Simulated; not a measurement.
# Os2Si2Sm, a composed functional: a self-consistent calculation at fixed positions

Program: an electronic-structure code (development build), plane waves with its own PAW datasets. The cell is strained, with displaced atoms. It was generated, and needn't be a real material.

## Input

Lengths are in Å, energies in eV and positions fractional. Keys for the starting density, mixing and convergence are left out.

```yaml
crystal:
  lattice:
    - [0.02969, 4.357805, 0.015941]
    - [4.224297, 0.02969, -0.115611]
    - [2.263701, 2.174898, -5.127536]
  atoms:
    - { symbol: Os, position: [0.804231, 0.247158, 0.489739] }
    - { symbol: Os, position: [0.235945, 0.743413, 0.488514] }
    - { symbol: Si, position: [0.363481, 0.361115, 0.252777] }
    - { symbol: Si, position: [0.626593, 0.59661, 0.767897] }
    - { symbol: Sm, position: [0.027281, 0.950166, 0.02948] }
kpoints:
  mp_grid: { grid: [5, 5, 4], shift: [0.0, 0.5, 0.5] }
magnetization:
  spin_polarized: false
scf:
  occupations: { method: fermi_dirac }
  lower_state_search: "off"
hamiltonian:
  pseudopotentials: { kind: paw }
  xc:
    exchange: { pbe: { weight: 1.0, kappa: 1.064, mu: 0.2537 } }
    correlation: pbesol
basis:
  ecutwfc: 420
```

## Result

- Free energy: -32506.6896 eV per cell, -6501.3379 eV per atom (its zero depends on the PAW datasets)
- Energy extrapolated to zero smearing: -32506.3802 eV per cell
- Valence electrons: 56
- k-points at the start of the run: 50
- Spin: not polarised

Electrons near each atom are the smooth valence density's integral over a sphere (radii in Å: Os 1.40, Si 1.40, Sm 1.40). The spheres may overlap, only waves up to 11 Å⁻¹ are summed, and the values aren't ionic charges.

| Atom | Electrons |
|---|---|
| Os 1 | 14.93 |
| Os 2 | 14.91 |
| Si 3 | 4.01 |
| Si 4 | 3.60 |
| Sm 5 | 13.70 |

Long-wave Fourier components of the smooth valence density, as the integral over the cell of the density times exp(-iG·r), in electrons:

| h k l | d, Å | Re | Im |
|---|---|---|---|
| 0 0 1 | 5.072 | -13.5 | -4.14 |
| 1 0 0 | 4.015 | 13.0 | -2.61 |
| 1 0 1 | 3.992 | 2.18 | -3.45 |
| 0 1 1 | 3.973 | 8.39 | 1.26 |
| 0 1 0 | 3.823 | 7.13 | 2.91 |
| 1 1 1 | 3.053 | -6.98 | 0.39 |
| 1 -1 0 | 3.010 | -7.84 | -1.50 |
| 0 1 2 | 2.711 | 8.52 | -0.49 |
| 1 0 -1 | 2.682 | 5.43 | 0.88 |
| 1 0 2 | 2.661 | 10.9 | -3.96 |
| 1 1 2 | 2.655 | 22.9 | -1.11 |
| 1 -1 -1 | 2.640 | 22.1 | -5.66 |
| 1 1 0 | 2.577 | 21.9 | -0.43 |
| 0 1 -1 | 2.571 | 7.30 | 3.65 |

This state isn't known to be the ground state. Spin polarisation was switched off, and a magnetic state may lie much lower.
